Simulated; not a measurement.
# Gd2Ag6Se6, a composed functional: a self-consistent calculation at fixed positions

Program: an electronic-structure code (development build), plane waves with its own PAW datasets. The cell is a known structure type with other elements put in, then strained and with its atoms displaced. It was generated, and needn't be a real material.

## Input

Lengths are in Å, energies in eV and positions fractional. Keys for the starting density, mixing and convergence are left out.

```yaml
crystal:
  lattice:
    - [6.05187, 3.469672, 3.232798]
    - [-5.769892, 3.298687, 2.878195]
    - [-0.007089, -6.613393, 2.882375]
  atoms:
    - { symbol: Gd, position: [0.991538, 0.998534, 0.987627] }
    - { symbol: Gd, position: [0.491903, 0.509789, 0.476828] }
    - { symbol: Ag, position: [0.456589, 0.293085, 0.914424] }
    - { symbol: Ag, position: [0.922498, 0.491852, 0.28999] }
    - { symbol: Ag, position: [0.280208, 0.949216, 0.467373] }
    - { symbol: Ag, position: [0.402277, 0.776725, 0.984179] }
    - { symbol: Ag, position: [0.785647, 0.978114, 0.416065] }
    - { symbol: Ag, position: [0.969919, 0.42057, 0.790407] }
    - { symbol: Se, position: [0.567113, 0.24065, 0.241016] }
    - { symbol: Se, position: [0.264136, 0.581047, 0.23479] }
    - { symbol: Se, position: [0.252965, 0.293079, 0.59087] }
    - { symbol: Se, position: [0.764528, 0.734554, 0.078929] }
    - { symbol: Se, position: [0.759219, 0.096426, 0.7501] }
    - { symbol: Se, position: [0.085663, 0.774083, 0.745221] }
kpoints:
  mp_grid: { grid: [3, 3, 3], shift: [0.5, 0.5, 0.5] }
magnetization:
  spin_polarized: false
scf:
  occupations: { method: fermi_dirac, width: 0.0106 }
  lower_state_search: "off"
hamiltonian:
  pseudopotentials: { kind: paw }
  xc: { exchange: rpbe, correlation: pbe }
basis:
  ecutwfc: 420
```

## Result

- Free energy: -97118.3920 eV per cell, -6937.0280 eV per atom (its zero depends on the PAW datasets)
- Energy extrapolated to zero smearing: -97118.3805 eV per cell
- Valence electrons: 246
- k-points at the start of the run: 14
- Spin: not polarised

Electrons near each atom are the smooth valence density's integral over a sphere (radii in Å: Gd 1.40, Ag 1.40, Se 1.40). The spheres may overlap, only waves up to 11 Å⁻¹ are summed, and the values aren't ionic charges.

| Atom | Electrons |
|---|---|
| Gd 1 | 16.11 |
| Gd 2 | 16.15 |
| Ag 3 | 18.06 |
| Ag 4 | 17.88 |
| Ag 5 | 17.94 |
| Ag 6 | 17.91 |
| Ag 7 | 18.05 |
| Ag 8 | 18.05 |
| Se 9 | 15.16 |
| Se 10 | 15.20 |
| Se 11 | 15.20 |
| Se 12 | 15.10 |
| Se 13 | 15.29 |
| Se 14 | 15.19 |

Long-wave Fourier components of the smooth valence density, as its integral over the cell times exp(-iG·r), in electrons:

| h k l | d, Å | Re | Im |
|---|---|---|---|
| 1 0 0 | 7.008 | 1.89 | -4.94 |
| 0 1 0 | 6.582 | -3.61 | -0.77 |
| 0 0 1 | 6.570 | 2.71 | -1.67 |
| 1 -1 0 | 5.901 | -4.03 | -0.84 |
| 1 0 -1 | 5.870 | -9.06 | -8.11 |
| 0 1 -1 | 5.733 | -16.9 | 0.62 |
| 1 -1 1 | 4.447 | -3.66 | -1.38 |
| 1 1 -1 | 4.428 | 3.27 | -4.12 |
| 1 -1 -1 | 4.335 | 0.76 | -2.47 |
| 1 0 1 | 4.151 | 12.3 | 30.4 |
| 1 1 0 | 4.146 | 14.1 | 31.8 |
| 0 1 1 | 4.013 | 14.2 | 29.0 |
| 2 -1 0 | 3.650 | -35.0 | 12.1 |
| 2 0 -1 | 3.637 | 30.8 | -7.51 |

This state isn't known to be the ground state.
